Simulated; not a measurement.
# Sn4Ni3Y4, PBE: a self-consistent calculation at fixed positions

Program: an electronic-structure code (development build), plane waves with its own PAW datasets. The cell is a crystal's, with a point defect. It was generated, and needn't be a real material.

## Input

Lengths are in Å, energies in eV and positions fractional. Keys for the starting density, mixing and convergence are left out.

```yaml
crystal:
  lattice:
    - [7.086917, 0.025117, 0.040589]
    - [0.015646, 4.43028, 0.020088]
    - [0.04371, 0.034727, 7.568351]
  atoms:
    - { symbol: Sn, position: [0.240847, 0.221233, 0.434589] }
    - { symbol: Sn, position: [0.140132, 0.740052, 0.878371] }
    - { symbol: Sn, position: [0.786081, 0.25584, 0.101952] }
    - { symbol: Sn, position: [0.71773, 0.773089, 0.586144] }
    - { symbol: Ni, position: [0.197705, 0.242641, 0.092068] }
    - { symbol: Ni, position: [0.675592, 0.214863, 0.429554] }
    - { symbol: Ni, position: [0.797481, 0.767482, 0.910194] }
    - { symbol: "Y", position: [0.045828, 0.220764, 0.709454] }
    - { symbol: "Y", position: [0.5407, 0.728076, 0.217371] }
    - { symbol: "Y", position: [0.481518, 0.282754, 0.747325] }
    - { symbol: "Y", position: [0.023937, 0.788367, 0.28723] }
kpoints:
  mp_grid: { grid: [3, 4, 3], shift: [0.5, 0.5, 0.5] }
magnetization:
  spin_polarized: false
scf:
  occupations: { method: fermi_dirac }
  lower_state_search: "off"
hamiltonian:
  pseudopotentials: { kind: paw }
  xc: pbe
basis:
  ecutwfc: 420
```

## Result

- Free energy: -57012.7993 eV per cell, -5182.9818 eV per atom (its zero depends on the PAW datasets)
- Energy extrapolated to zero smearing: -57012.6712 eV per cell
- Valence electrons: 154
- k-points at the start of the run: 18
- Spin: not polarised

Electrons near each atom are the smooth valence density's integral over a sphere (radii in Å: Sn 1.40, Ni 1.38, Y 1.40). The spheres may overlap, only waves up to 11 Å⁻¹ are summed, and the values aren't ionic charges.

| Atom | Electrons |
|---|---|
| Sn 1 | 12.68 |
| Sn 2 | 12.60 |
| Sn 3 | 12.50 |
| Sn 4 | 12.59 |
| Ni 5 | 17.52 |
| Ni 6 | 17.81 |
| Ni 7 | 17.74 |
| Y 8 | 9.34 |
| Y 9 | 8.88 |
| Y 10 | 8.90 |
| Y 11 | 9.02 |

Long-wave Fourier components of the smooth valence density, as its integral over the cell times exp(-iG·r), in electrons:

| h k l | d, Å | Re | Im |
|---|---|---|---|
| 0 0 1 | 7.568 | 7.30 | -4.72 |
| 1 0 0 | 7.086 | 11.8 | 14.9 |
| 1 0 1 | 5.202 | 14.4 | -3.84 |
| 1 0 -1 | 5.143 | 22.4 | -12.4 |
| 0 1 0 | 4.430 | 8.98 | -15.5 |
| 0 1 1 | 3.838 | -23.8 | 12.8 |
| 0 1 -1 | 3.808 | 12.9 | 16.7 |
| 0 0 2 | 3.784 | 12.0 | 7.18 |
| 1 1 0 | 3.768 | -17.2 | 10.7 |
| 1 -1 0 | 3.745 | 24.2 | -4.88 |
| 2 0 0 | 3.543 | -37.9 | -29.4 |
| 1 1 1 | 3.392 | -14.3 | -11.8 |
| 1 -1 -1 | 3.358 | 3.21 | -7.32 |
| 1 1 -1 | 3.355 | 3.20 | 3.88 |

This state isn't known to be the ground state.
